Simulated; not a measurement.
# C4O4, r2SCAN: a self-consistent calculation at fixed positions

Program: an electronic-structure code (development build), plane waves with its own PAW datasets. The cell is strained, with displaced atoms. It was generated, and needn't be a real material.

## Input

Lengths are in Å, energies in eV and positions fractional. Keys for the starting density, mixing and convergence are left out.

```yaml
crystal:
  lattice:
    - [5.59837054, -0.03375476, 0.00437715]
    - [-0.03375476, 5.67337044, -0.01933602]
    - [0.00437715, -0.01933602, 5.68580139]
  atoms:
    - { symbol: C, position: [0.96428049, 0.96470146, 0.96699404] }
    - { symbol: C, position: [0.54008478, 0.04139802, 0.45722546] }
    - { symbol: C, position: [0.45750553, 0.54332731, 0.04356689] }
    - { symbol: C, position: [0.04236687, 0.4556006, 0.54290113] }
    - { symbol: O, position: [0.0663853, 0.0705296, 0.07144897] }
    - { symbol: O, position: [0.42824552, 0.93255483, 0.56012769] }
    - { symbol: O, position: [0.56813089, 0.43304545, 0.92874343] }
    - { symbol: O, position: [0.92922809, 0.57046985, 0.43943545] }
kpoints:
  mp_grid: { grid: [3, 3, 3], shift: [0.5, 0.5, 0.5] }
magnetization:
  spin_polarized: false
scf:
  occupations: { method: fermi_dirac, width: 0.0468 }
  lower_state_search: "off"
hamiltonian:
  pseudopotentials: { kind: paw }
  xc: r2scan
basis:
  ecutwfc: 500
```

## Result

- Free energy: -3271.9585 eV per cell, -408.9948 eV per atom (its zero depends on the PAW datasets)
- Energy extrapolated to zero smearing: -3271.9585 eV per cell
- Valence electrons: 40
- k-points at the start of the run: 14
- Spin: not polarised

Electrons near each atom are the smooth valence density's integral over a sphere (radii in Å: C 1.06, O 0.95). The spheres may overlap, only waves up to 11 Å⁻¹ are summed, and the values aren't ionic charges.

| Atom | Electrons |
|---|---|
| C 1 | 5.45 |
| C 2 | 5.20 |
| C 3 | 4.93 |
| C 4 | 4.97 |
| O 5 | 6.26 |
| O 6 | 6.17 |
| O 7 | 6.08 |
| O 8 | 6.10 |

Long-wave Fourier components of the smooth valence density, as its integral over the cell times exp(-iG·r), in electrons:

| h k l | d, Å | Re | Im |
|---|---|---|---|
| 0 0 1 | 5.686 | -0.26 | -0.22 |
| 0 1 0 | 5.673 | 0.08 | -0.12 |
| 1 0 0 | 5.598 | 0.08 | -0.13 |
| 0 1 -1 | 4.030 | -0.08 | -4.03 |
| 1 -1 0 | 4.009 | 0.18 | -4.61 |
| 0 1 1 | 4.002 | 0.07 | -5.43 |
| 1 0 1 | 3.992 | 0.01 | -4.35 |
| 1 0 -1 | 3.986 | 0.26 | 4.41 |
| 1 1 0 | 3.961 | 0.16 | -4.92 |
| 1 -1 1 | 3.285 | 22.5 | -0.66 |
| 1 -1 -1 | 3.267 | 21.9 | 1.50 |
| 1 1 -1 | 3.256 | 22.3 | -0.85 |
| 1 1 1 | 3.244 | 22.1 | 0.93 |
| 0 0 2 | 2.843 | 18.3 | -0.21 |

This state isn't known to be the ground state.
